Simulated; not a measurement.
# Mo2Ru6, PBE: a self-consistent calculation at fixed positions

Program: an electronic-structure code (development build), plane waves with its own PAW datasets. The cell is a known structure type with other elements put in, then strained and with its atoms displaced. It was generated, and needn't be a real material.

## Input

Lengths are in Å, energies in eV and positions fractional. Keys for the starting density, mixing and convergence are left out.

```yaml
crystal:
  lattice:
    - [2.689367, 4.545221, -0.142068]
    - [-2.894165, 4.663461, -0.083477]
    - [-0.046714, -0.103822, 4.329868]
  atoms:
    - { symbol: Mo, position: [0.320224, 0.370356, 0.255101] }
    - { symbol: Mo, position: [0.679991, 0.639379, 0.7587] }
    - { symbol: Ru, position: [0.813669, 0.835707, 0.244523] }
    - { symbol: Ru, position: [0.175549, 0.658297, 0.748983] }
    - { symbol: Ru, position: [0.345912, 0.775616, 0.236781] }
    - { symbol: Ru, position: [0.122935, 0.181759, 0.776641] }
    - { symbol: Ru, position: [0.8273, 0.36828, 0.239916] }
    - { symbol: Ru, position: [0.67682, 0.149107, 0.758822] }
kpoints:
  mp_grid: { grid: [4, 4, 4], shift: [0.0, 0.0, 0.5] }
magnetization:
  spin_polarized: false
scf:
  occupations: { method: fermi_dirac }
  lower_state_search: "off"
hamiltonian:
  pseudopotentials: { kind: paw }
  xc: pbe
basis:
  ecutwfc: 420
```

## Result

- Free energy: -45182.3591 eV per cell, -5647.7949 eV per atom (its zero depends on the PAW datasets)
- Energy extrapolated to zero smearing: -45182.2352 eV per cell
- Valence electrons: 124
- k-points at the start of the run: 32
- Spin: not polarised

Electrons near each atom are the smooth valence density's integral over a sphere (radii in Å: Mo 1.40, Ru 1.40). The spheres may overlap, only waves up to 11 Å⁻¹ are summed, and the values aren't ionic charges.

| Atom | Electrons |
|---|---|
| Mo 1 | 13.13 |
| Mo 2 | 13.16 |
| Ru 3 | 15.51 |
| Ru 4 | 15.62 |
| Ru 5 | 15.74 |
| Ru 6 | 15.48 |
| Ru 7 | 15.72 |
| Ru 8 | 15.46 |

Long-wave Fourier components of the smooth valence density, as its integral over the cell times exp(-iG·r), in electrons:

| h k l | d, Å | Re | Im |
|---|---|---|---|
| 0 1 0 | 4.865 | -8.59 | 3.48 |
| 1 0 0 | 4.678 | 3.83 | 3.70 |
| 1 1 0 | 4.597 | 5.51 | 0.07 |
| 0 0 1 | 4.325 | 5.17 | -0.12 |
| 1 0 -1 | 3.248 | -1.33 | -4.18 |
| 0 1 -1 | 3.242 | -7.09 | -6.02 |
| 1 1 -1 | 3.230 | 1.85 | -3.99 |
| 0 1 1 | 3.223 | 8.74 | 4.25 |
| 1 0 1 | 3.108 | 2.95 | 4.49 |
| 1 1 1 | 3.076 | -1.55 | -1.48 |
| 1 -1 0 | 2.789 | -3.68 | 9.05 |
| 1 2 0 | 2.738 | -5.56 | 7.35 |
| 2 1 0 | 2.637 | -2.48 | -9.45 |
| 0 2 0 | 2.433 | -23.3 | -3.26 |

This state isn't known to be the ground state.
